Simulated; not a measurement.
# Li2K2Se2, r2SCAN: a self-consistent calculation at fixed positions

Program: an electronic-structure code (development build), plane waves with its own PAW datasets. The cell is strained, with displaced atoms. It was generated, and needn't be a real material.

## Input

Lengths are in Å, energies in eV and positions fractional. Keys for the starting density, mixing and convergence are left out.

```yaml
crystal:
  lattice:
    - [4.533074, 0.029632, -0.024035]
    - [0.029632, 4.546421, -0.062689]
    - [-0.038529, -0.100494, 7.283981]
  atoms:
    - { symbol: Li, position: [0.793626, 0.238856, 0.97245] }
    - { symbol: Li, position: [0.219344, 0.729924, 0.91752] }
    - { symbol: K, position: [0.248984, 0.248717, 0.635656] }
    - { symbol: K, position: [0.757546, 0.696836, 0.326422] }
    - { symbol: Se, position: [0.226365, 0.269391, 0.208373] }
    - { symbol: Se, position: [0.770115, 0.778207, 0.820261] }
kpoints:
  mp_grid: { grid: [4, 4, 3], shift: [0.5, 0.5, 0.5] }
magnetization:
  spin_polarized: false
scf:
  occupations: { method: fermi_dirac, width: 0.0764 }
  lower_state_search: "off"
hamiltonian:
  pseudopotentials: { kind: paw }
  xc: r2scan
basis:
  ecutwfc: 500
```

## Result

- Free energy: -14458.9056 eV per cell, -2409.8176 eV per atom (its zero depends on the PAW datasets)
- Energy extrapolated to zero smearing: -14458.9056 eV per cell
- Valence electrons: 56
- k-points at the start of the run: 24
- Spin: not polarised

Electrons near each atom are the smooth valence density's integral over a sphere (radii in Å: Li 1.40, K 1.40, Se 1.40). The spheres may overlap, only waves up to 11 Å⁻¹ are summed, and the values aren't ionic charges.

| Atom | Electrons |
|---|---|
| Li 1 | 2.78 |
| Li 2 | 2.93 |
| K 3 | 7.85 |
| K 4 | 7.88 |
| Se 5 | 15.06 |
| Se 6 | 15.18 |

Long-wave Fourier components of the smooth valence density, as the integral over the cell of the density times exp(-iG·r), in electrons:

| h k l | d, Å | Re | Im |
|---|---|---|---|
| 0 0 1 | 7.282 | 6.43 | -0.40 |
| 0 1 0 | 4.545 | -1.50 | -0.47 |
| 1 0 0 | 4.533 | 5.14 | 0.00 |
| 0 1 -1 | 3.904 | 15.9 | -2.09 |
| 1 0 -1 | 3.866 | 14.8 | 3.80 |
| 1 0 1 | 3.830 | -10.9 | 3.22 |
| 0 1 1 | 3.809 | -13.0 | 8.32 |
| 0 0 2 | 3.641 | -19.8 | 4.80 |
| 1 1 0 | 3.230 | -29.4 | 1.78 |
| 1 -1 0 | 3.189 | 29.0 | 2.16 |
| 1 1 -1 | 2.982 | 6.26 | -0.57 |
| 1 -1 1 | 2.934 | -0.74 | 0.54 |
| 1 1 1 | 2.924 | -3.05 | 4.84 |
| 1 -1 -1 | 2.908 | -2.05 | 4.09 |

This state isn't known to be the ground state.
